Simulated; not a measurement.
# Br4PtK2, r2SCAN: a self-consistent calculation at fixed positions

Program: an electronic-structure code (development build), plane waves with its own PAW datasets. The cell is a known structure type with other elements put in, at an estimated volume. It was generated, and needn't be a real material.

## Input

Lengths are in Å, energies in eV and positions fractional. Keys for the starting density, mixing and convergence are left out.

```yaml
crystal:
  lattice:
    - [7.438801, 0.0, 0.0]
    - [0.0, 7.438801, 0.0]
    - [0.0, 0.0, 4.326332]
  atoms:
    - { symbol: Br, position: [0.23323, 0.23323, 0.0] }
    - { symbol: Br, position: [0.76677, 0.23323, 0.0] }
    - { symbol: Br, position: [0.76677, 0.76677, 0.0] }
    - { symbol: Br, position: [0.23323, 0.76677, 0.0] }
    - { symbol: Pt, position: [0.0, 0.0, 0.0] }
    - { symbol: K, position: [0.5, 0.0, 0.5] }
    - { symbol: K, position: [0.0, 0.5, 0.5] }
kpoints:
  mp_grid: { grid: [3, 3, 4], shift: [0.0, 0.0, 0.5] }
magnetization:
  spin_polarized: false
scf:
  occupations: { method: methfessel_paxton, width: 0.1855 }
  lower_state_search: "off"
hamiltonian:
  pseudopotentials: { kind: paw }
  xc: r2scan
basis:
  ecutwfc: 500
```

## Result

- Free energy: -26802.2921 eV per cell, -3828.8989 eV per atom (its zero depends on the PAW datasets)
- Energy extrapolated to zero smearing: -26802.2921 eV per cell
- Valence electrons: 64
- k-points at the start of the run: 6
- Spin: not polarised

Electrons near each atom are the smooth valence density's integral over a sphere (radii in Å: Br 1.40, Pt 1.40, K 1.40). The spheres may overlap, only waves up to 11 Å⁻¹ are summed, and the values aren't ionic charges.

| Atom | Electrons |
|---|---|
| Br 1 | 6.16 |
| Br 2 | 6.16 |
| Br 3 | 6.16 |
| Br 4 | 6.16 |
| Pt 5 | 17.00 |
| K 6 | 7.81 |
| K 7 | 7.81 |

Long-wave Fourier components of the smooth valence density, as its integral over the cell times exp(-iG·r), in electrons:

| h k l | d, Å | Re | Im |
|---|---|---|---|
| 0 1 0 | 7.439 | 19.1 | 0.00 |
| 1 0 0 | 7.439 | 19.1 | 0.00 |
| 1 1 0 | 5.260 | 1.10 | 0.00 |
| 1 -1 0 | 5.260 | 1.10 | 0.00 |
| 0 0 1 | 4.326 | 19.3 | 0.00 |
| 0 1 1 | 3.740 | 14.4 | 0.00 |
| 0 1 -1 | 3.740 | 14.4 | 0.00 |
| 1 0 1 | 3.740 | 14.4 | 0.00 |
| 1 0 -1 | 3.740 | 14.4 | 0.00 |
| 0 2 0 | 3.719 | 9.12 | 0.00 |
| 2 0 0 | 3.719 | 9.12 | 0.00 |
| 1 1 1 | 3.341 | 22.8 | 0.00 |
| 1 1 -1 | 3.341 | 22.8 | 0.00 |
| 1 -1 1 | 3.341 | 22.8 | 0.00 |

This state isn't known to be the ground state.
